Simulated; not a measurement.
# Y2F2Tl2, PBE: a self-consistent calculation at fixed positions

Program: an electronic-structure code (development build), plane waves with its own PAW datasets. The cell is a known structure type with other elements put in, at an estimated volume. It was generated, and needn't be a real material.

## Input

Lengths are in Å, energies in eV and positions fractional. Keys for the starting density, mixing and convergence are left out.

```yaml
crystal:
  lattice:
    - [4.381319, 0.0, 0.0]
    - [-2.190659, 3.794335, 0.0]
    - [-2.190659, 1.264778, 7.265662]
  atoms:
    - { symbol: "Y", position: [0.2412, 0.7588, 0.7236] }
    - { symbol: "Y", position: [0.7588, 0.2412, 0.2764] }
    - { symbol: F, position: [0.372, 0.628, 0.116] }
    - { symbol: F, position: [0.628, 0.372, 0.884] }
    - { symbol: Tl, position: [0.117, 0.883, 0.351] }
    - { symbol: Tl, position: [0.883, 0.117, 0.649] }
kpoints:
  mp_grid: { grid: [5, 5, 3], shift: [0.0, 0.0, 0.5] }
magnetization:
  spin_polarized: false
scf:
  occupations: { method: fermi_dirac }
  lower_state_search: "off"
hamiltonian:
  pseudopotentials: { kind: paw }
  xc: pbe
basis:
  ecutwfc: 420
```

## Result

- Free energy: -32198.9833 eV per cell, -5366.4972 eV per atom (its zero depends on the PAW datasets)
- Energy extrapolated to zero smearing: -32198.9426 eV per cell
- Valence electrons: 62
- k-points at the start of the run: 24
- Spin: not polarised

Electrons near each atom are the smooth valence density's integral over a sphere (radii in Å: Y 1.40, F 0.96, Tl 1.40). The spheres may overlap, only waves up to 11 Å⁻¹ are summed, and the values aren't ionic charges.

| Atom | Electrons |
|---|---|
| Y 1 | 9.20 |
| Y 2 | 9.20 |
| F 3 | 6.63 |
| F 4 | 6.63 |
| Tl 5 | 11.82 |
| Tl 6 | 11.82 |

Long-wave Fourier components of the smooth valence density, as its integral over the cell times exp(-iG·r), in electrons:

| h k l | d, Å | Re | Im |
|---|---|---|---|
| 0 0 1 | 7.266 | -6.74 | 0.00 |
| 0 1 0 | 3.738 | 4.97 | 0.00 |
| 1 0 0 | 3.738 | 4.97 | 0.00 |
| 1 -1 -1 | 3.738 | 4.97 | 0.00 |
| 0 0 2 | 3.633 | -15.4 | 0.00 |
| 0 1 1 | 3.583 | -11.2 | 0.00 |
| 1 0 -1 | 3.583 | -11.2 | 0.00 |
| 1 -1 0 | 3.583 | -11.2 | 0.00 |
| 0 1 -1 | 3.114 | -14.6 | 0.00 |
| 1 0 1 | 3.114 | -14.6 | 0.00 |
| 1 -1 -2 | 3.114 | -14.6 | 0.00 |
| 0 1 2 | 2.862 | -1.63 | 0.00 |
| 1 0 -2 | 2.862 | -1.63 | 0.00 |
| 1 -1 1 | 2.862 | -1.63 | 0.00 |

This state isn't known to be the ground state.
